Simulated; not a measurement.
# Se2Lu2F2, a composed functional: a self-consistent calculation at fixed positions

Program: an electronic-structure code (development build), plane waves with its own PAW datasets. The cell is a known structure type with other elements put in, then strained and with its atoms displaced. It was generated, and needn't be a real material.

## Input

Lengths are in Å, energies in eV and positions fractional. Keys for the starting density, mixing and convergence are left out.

```yaml
crystal:
  lattice:
    - [4.005972, 0.15327, -0.010701]
    - [-1.87025, 3.329753, -0.053422]
    - [-1.980843, 0.918652, 8.791123]
  atoms:
    - { symbol: Se, position: [0.382832, 0.576492, 0.179503] }
    - { symbol: Se, position: [0.577022, 0.373466, 0.825808] }
    - { symbol: Lu, position: [0.532808, 0.508275, 0.506204] }
    - { symbol: F, position: [0.172978, 0.835554, 0.507386] }
    - { symbol: F, position: [0.812239, 0.131539, 0.488587] }
    - { symbol: Lu, position: [0.04462, 0.046366, 0.994295] }
kpoints:
  mp_grid: { grid: [3, 4, 1], shift: [0, 0, 0] }
magnetization:
  spin_polarized: false
scf:
  occupations: { method: fermi_dirac }
hamiltonian:
  pseudopotentials: { kind: paw }
  xc: { preset: r2scan0, exx: 0.086 }
basis:
  ecutwfc: 500
```

## Result

The hybrid ran on the mesh above. Its free energy and density were then corrected to a 5×5×2 mesh, by adding the change that an r2SCAN run showed between the two meshes.

- Free energy: -42071.4067 eV per cell, -7011.9011 eV per atom (its zero depends on the PAW datasets)
- Valence electrons: 96
- k-points at the start of the run: 7
- Spin: not polarised

Electrons near each atom are the smooth valence density's integral over a sphere (radii in Å: Se 1.40, Lu 1.40, F 0.96). The spheres may overlap, only waves up to 11 Å⁻¹ are summed, and the values aren't ionic charges.

| Atom | Electrons |
|---|---|
| Se 1 | 15.24 |
| Se 2 | 15.28 |
| Lu 3 | 22.81 |
| F 4 | 6.80 |
| F 5 | 6.82 |
| Lu 6 | 22.92 |

Long-wave Fourier components of the smooth valence density, as its integral over the cell times exp(-iG·r), in electrons:

| h k l | d, Å | Re | Im |
|---|---|---|---|
| 0 0 1 | 8.802 | -0.04 | 1.32 |
| 0 0 2 | 4.401 | 36.9 | 0.72 |
| 1 0 0 | 3.526 | -14.9 | -3.63 |
| 1 0 -1 | 3.461 | 33.7 | -8.49 |
| 0 1 0 | 3.384 | -12.5 | -6.58 |
| 1 -1 -1 | 3.303 | -11.5 | 1.52 |
| 0 1 1 | 3.264 | 31.9 | -6.49 |
| 1 -1 0 | 3.244 | 37.4 | -2.48 |
| 1 0 1 | 3.112 | 10.3 | -11.0 |
| 0 1 -1 | 3.062 | 8.19 | -9.83 |
| 1 0 -2 | 2.984 | 25.5 | -0.29 |
| 1 -1 -2 | 2.961 | 9.45 | -2.04 |
| 0 0 3 | 2.934 | -31.9 | 4.45 |
| 1 -1 1 | 2.837 | 26.8 | 2.74 |

This state isn't known to be the ground state.
